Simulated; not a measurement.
# Li6Ce2Tl4, PBE: a self-consistent calculation at fixed positions

Program: an electronic-structure code (development build), plane waves with its own PAW datasets. The cell is a known structure type with other elements put in, at an estimated volume. It was generated, and needn't be a real material.

## Input

Lengths are in Å, energies in eV and positions fractional. Keys for the starting density, mixing and convergence are left out.

```yaml
crystal:
  lattice:
    - [0.0, 8.04430295, 0.0]
    - [-2.32219248, 4.02215148, 7.39865349]
    - [2.32219248, 4.02215148, 7.39865349]
  atoms:
    - { symbol: Li, position: [0.01135, 0.32205, 0.32195], spin: 0.0 }
    - { symbol: Li, position: [0.51135, 0.82205, 0.82195], spin: 0.0 }
    - { symbol: Li, position: [0.48865, 0.17795, 0.17805], spin: 0.0 }
    - { symbol: Li, position: [0.98865, 0.67795, 0.67805], spin: 0.0 }
    - { symbol: Li, position: [0.25, 0.75, 0.75], spin: 0.0 }
    - { symbol: Li, position: [0.75, 0.25, 0.25], spin: 0.0 }
    - { symbol: Ce, position: [0.0, 0.0, 0.0], spin: 1.0 }
    - { symbol: Ce, position: [0.5, 0.5, 0.5], spin: -1.0 }
    - { symbol: Tl, position: [0.207255, 0.126145, 0.126045], spin: 0.0 }
    - { symbol: Tl, position: [0.707255, 0.626145, 0.626045], spin: 0.0 }
    - { symbol: Tl, position: [0.292745, 0.373855, 0.373955], spin: 0.0 }
    - { symbol: Tl, position: [0.792745, 0.873855, 0.873955], spin: 0.0 }
kpoints:
  mp_grid: { grid: [3, 4, 4], shift: [0.5, 0.0, 0.0] }
magnetization:
  spin_polarized: true
scf:
  occupations: { method: fermi_dirac, width: 0.1461 }
hamiltonian:
  pseudopotentials: { kind: paw }
  xc: pbe
basis:
  ecutwfc: 420
```

## Result

- Free energy: -60158.6772 eV per cell, -5013.2231 eV per atom (its zero depends on the PAW datasets)
- Energy extrapolated to zero smearing: -60158.0400 eV per cell
- Valence electrons: 94
- k-points at the start of the run: 26
- Spin: collinear
- Total spin moment of the cell: about 0.0 μB

Electrons near each atom are the smooth valence density's integral over a sphere (radii in Å: Li 1.40, Ce 1.40, Tl 1.40). The spheres may overlap, only waves up to 11 Å⁻¹ are summed, and the values aren't ionic charges. The spin moments are the program's own, from other spheres that don't overlap.

| Atom | Electrons | Spin moment, μB |
|---|---|---|
| Li 1 | 2.72 | 0.00 |
| Li 2 | 2.72 | 0.00 |
| Li 3 | 2.72 | 0.00 |
| Li 4 | 2.72 | 0.00 |
| Li 5 | 2.57 | 0.00 |
| Li 6 | 2.57 | 0.00 |
| Ce 7 | 9.28 | 0.88 |
| Ce 8 | 9.28 | -0.88 |
| Tl 9 | 11.39 | 0.00 |
| Tl 10 | 11.39 | 0.00 |
| Tl 11 | 11.39 | 0.00 |
| Tl 12 | 11.39 | 0.00 |

Long-wave Fourier components of the smooth valence density, as its integral over the cell times exp(-iG·r), in electrons:

| h k l | d, Å | Re | Im |
|---|---|---|---|
| 0 1 1 | 7.399 | 7.39 | 0.00 |
| 1 0 1 | 4.022 | -4.48 | 0.00 |
| 1 1 0 | 4.022 | -4.50 | 0.00 |
| 2 1 1 | 4.022 | -4.49 | 0.00 |
| 0 2 2 | 3.699 | -19.3 | 0.00 |
| 1 1 2 | 3.534 | -12.3 | 0.00 |
| 1 2 1 | 3.534 | -12.3 | 0.00 |
| 1 0 -1 | 3.534 | 32.6 | 0.00 |
| 1 -1 0 | 3.534 | 32.6 | 0.00 |
| 2 2 2 | 3.534 | 32.7 | 0.00 |
| 2 0 0 | 3.534 | -12.3 | 0.00 |
| 1 3 2 | 2.723 | 18.8 | 0.00 |
| 1 2 3 | 2.723 | 18.8 | 0.00 |
| 1 -2 -1 | 2.723 | 29.4 | 0.00 |

This state isn't known to be the ground state. An open f shell has many self-consistent states, and a run often ends in a higher one.
